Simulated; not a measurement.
# Li4Fe2Si2O8, r2SCAN: a self-consistent calculation at fixed positions

Program: an electronic-structure code (development build), plane waves with its own PAW datasets. The cell is strained, with displaced atoms. It was generated, and needn't be a real material.

## Input

Lengths are in Å, energies in eV and positions fractional. Keys for the starting density, mixing and convergence are left out.

```yaml
crystal:
  lattice:
    - [6.465333, -0.055504, 0.055966]
    - [-0.047315, 5.373757, -0.022087]
    - [0.044327, -0.020521, 4.963898]
  atoms:
    - { symbol: Li, position: [0.266475, 0.347426, 0.052835] }
    - { symbol: Li, position: [0.239828, 0.624701, 0.53834] }
    - { symbol: Li, position: [0.75645, 0.317245, 0.042947] }
    - { symbol: Li, position: [0.74426, 0.687394, 0.485205] }
    - { symbol: Fe, position: [0.484959, 0.851625, 0.003319] }
    - { symbol: Fe, position: [0.004735, 0.161933, 0.477582] }
    - { symbol: Si, position: [0.997405, 0.848452, 0.003442] }
    - { symbol: Si, position: [0.501471, 0.165828, 0.533591] }
    - { symbol: O, position: [0.190872, 0.692328, 0.894904] }
    - { symbol: O, position: [0.265325, 0.335485, 0.408835] }
    - { symbol: O, position: [0.80259, 0.660791, 0.878677] }
    - { symbol: O, position: [0.712629, 0.298942, 0.357651] }
    - { symbol: O, position: [0.971059, 0.113907, 0.957793] }
    - { symbol: O, position: [0.510983, 0.872218, 0.435207] }
    - { symbol: O, position: [0.494885, 0.151887, 0.870114] }
    - { symbol: O, position: [0.981717, 0.819395, 0.322686] }
kpoints:
  mp_grid: { grid: [3, 4, 4], shift: [0.0, 0.5, 0.0] }
magnetization:
  spin_polarized: false
scf:
  occupations: { method: gaussian, width: 0.1061 }
  lower_state_search: "off"
hamiltonian:
  pseudopotentials: { kind: paw }
  xc: r2scan
basis:
  ecutwfc: 500
```

## Result

- Free energy: -15625.9589 eV per cell, -976.6224 eV per atom (its zero depends on the PAW datasets)
- Energy extrapolated to zero smearing: -15625.9531 eV per cell
- Valence electrons: 100
- k-points at the start of the run: 24
- Spin: not polarised

Electrons near each atom are the smooth valence density's integral over a sphere (radii in Å: Li 1.40, Fe 1.40, Si 1.40, O 0.95). The spheres may overlap, only waves up to 11 Å⁻¹ are summed, and the values aren't ionic charges.

| Atom | Electrons |
|---|---|
| Li 1 | 3.59 |
| Li 2 | 4.16 |
| Li 3 | 4.84 |
| Li 4 | 3.83 |
| Fe 5 | 15.75 |
| Fe 6 | 15.46 |
| Si 7 | 8.15 |
| Si 8 | 5.68 |
| O 9 | 5.87 |
| O 10 | 5.79 |
| O 11 | 5.75 |
| O 12 | 5.80 |
| O 13 | 5.96 |
| O 14 | 5.82 |
| O 15 | 5.92 |
| O 16 | 5.90 |

Long-wave Fourier components of the smooth valence density, as its integral over the cell times exp(-iG·r), in electrons:

| h k l | d, Å | Re | Im |
|---|---|---|---|
| 1 0 0 | 6.464 | 2.07 | 0.26 |
| 0 1 0 | 5.373 | 17.6 | -0.17 |
| 0 0 1 | 4.963 | 1.98 | -4.64 |
| 1 -1 0 | 4.168 | -3.09 | 13.0 |
| 1 1 0 | 4.097 | -1.42 | -10.2 |
| 1 0 1 | 3.970 | -12.8 | -2.94 |
| 1 0 -1 | 3.904 | -16.4 | 3.55 |
| 0 1 -1 | 3.660 | 7.41 | 19.4 |
| 0 1 1 | 3.631 | -2.17 | 16.9 |
| 2 0 0 | 3.232 | 19.9 | 2.61 |
| 1 -1 1 | 3.219 | -10.7 | -8.52 |
| 1 1 1 | 3.167 | -6.98 | -3.46 |
| 1 -1 -1 | 3.164 | -16.4 | -1.32 |
| 1 1 -1 | 3.152 | -4.51 | 4.46 |

This state isn't known to be the ground state.
